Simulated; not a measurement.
# Re4Sb2, a composed functional: a self-consistent calculation at fixed positions

Program: an electronic-structure code (development build), plane waves with its own PAW datasets. The cell is a known structure type with other elements put in, at an estimated volume. It was generated, and needn't be a real material.

## Input

Lengths are in Å, energies in eV and positions fractional. Keys for the starting density, mixing and convergence are left out.

```yaml
crystal:
  lattice:
    - [0.0, 4.26447469, 0.0]
    - [4.26447469, 0.0, 0.0]
    - [2.13223734, 2.13223734, -7.21552341]
  atoms:
    - { symbol: Re, position: [0.5, 0.0, 0.0] }
    - { symbol: Re, position: [0.0, 0.5, 0.0] }
    - { symbol: Re, position: [0.325, 0.325, 0.35] }
    - { symbol: Re, position: [0.675, 0.675, 0.65] }
    - { symbol: Sb, position: [0.136, 0.136, 0.728] }
    - { symbol: Sb, position: [0.864, 0.864, 0.272] }
kpoints:
  mp_grid: { grid: [3, 3, 2], shift: [0, 0, 0] }
magnetization:
  spin_polarized: false
scf:
  occupations: { method: fermi_dirac }
hamiltonian:
  pseudopotentials: { kind: paw }
  xc:
    exchange: pbe
    correlation: pbe
    exx: { coeff: 0.378, omega: 0.335 }
basis:
  ecutwfc: 420
```

## Result

The hybrid ran on the mesh above. Its free energy and density were then corrected to a 5×5×3 mesh, by adding the change that a PBE run showed between the two meshes.

- Free energy: -56450.4193 eV per cell, -9408.4032 eV per atom (its zero depends on the PAW datasets)
- Valence electrons: 90
- k-points at the start of the run: 8
- Spin: not polarised

Electrons near each atom are the smooth valence density's integral over a sphere (radii in Å: Re 1.40, Sb 1.40). The spheres may overlap, only waves up to 11 Å⁻¹ are summed, and the values aren't ionic charges.

| Atom | Electrons |
|---|---|
| Re 1 | 13.25 |
| Re 2 | 13.25 |
| Re 3 | 13.15 |
| Re 4 | 13.15 |
| Sb 5 | 13.12 |
| Sb 6 | 13.12 |

Long-wave Fourier components of the smooth valence density, as its integral over the cell times exp(-iG·r), in electrons:

| h k l | d, Å | Re | Im |
|---|---|---|---|
| 0 0 1 | 7.215 | 7.33 | 0.00 |
| 0 1 0 | 4.090 | 4.62 | 0.00 |
| 0 1 1 | 4.090 | 4.62 | 0.00 |
| 1 0 0 | 4.090 | 4.62 | 0.00 |
| 1 0 1 | 4.090 | 4.62 | 0.00 |
| 0 0 2 | 3.608 | -5.94 | 0.00 |
| 0 1 2 | 3.191 | 1.60 | 0.00 |
| 0 1 -1 | 3.191 | 1.60 | 0.00 |
| 1 0 2 | 3.191 | 1.60 | 0.00 |
| 1 0 -1 | 3.191 | 1.60 | 0.00 |
| 1 1 1 | 3.015 | 17.8 | 0.00 |
| 1 -1 0 | 3.015 | 17.8 | 0.00 |
| 1 1 0 | 2.782 | -25.8 | 0.00 |
| 1 1 2 | 2.782 | -25.8 | 0.00 |

This state isn't known to be the ground state.
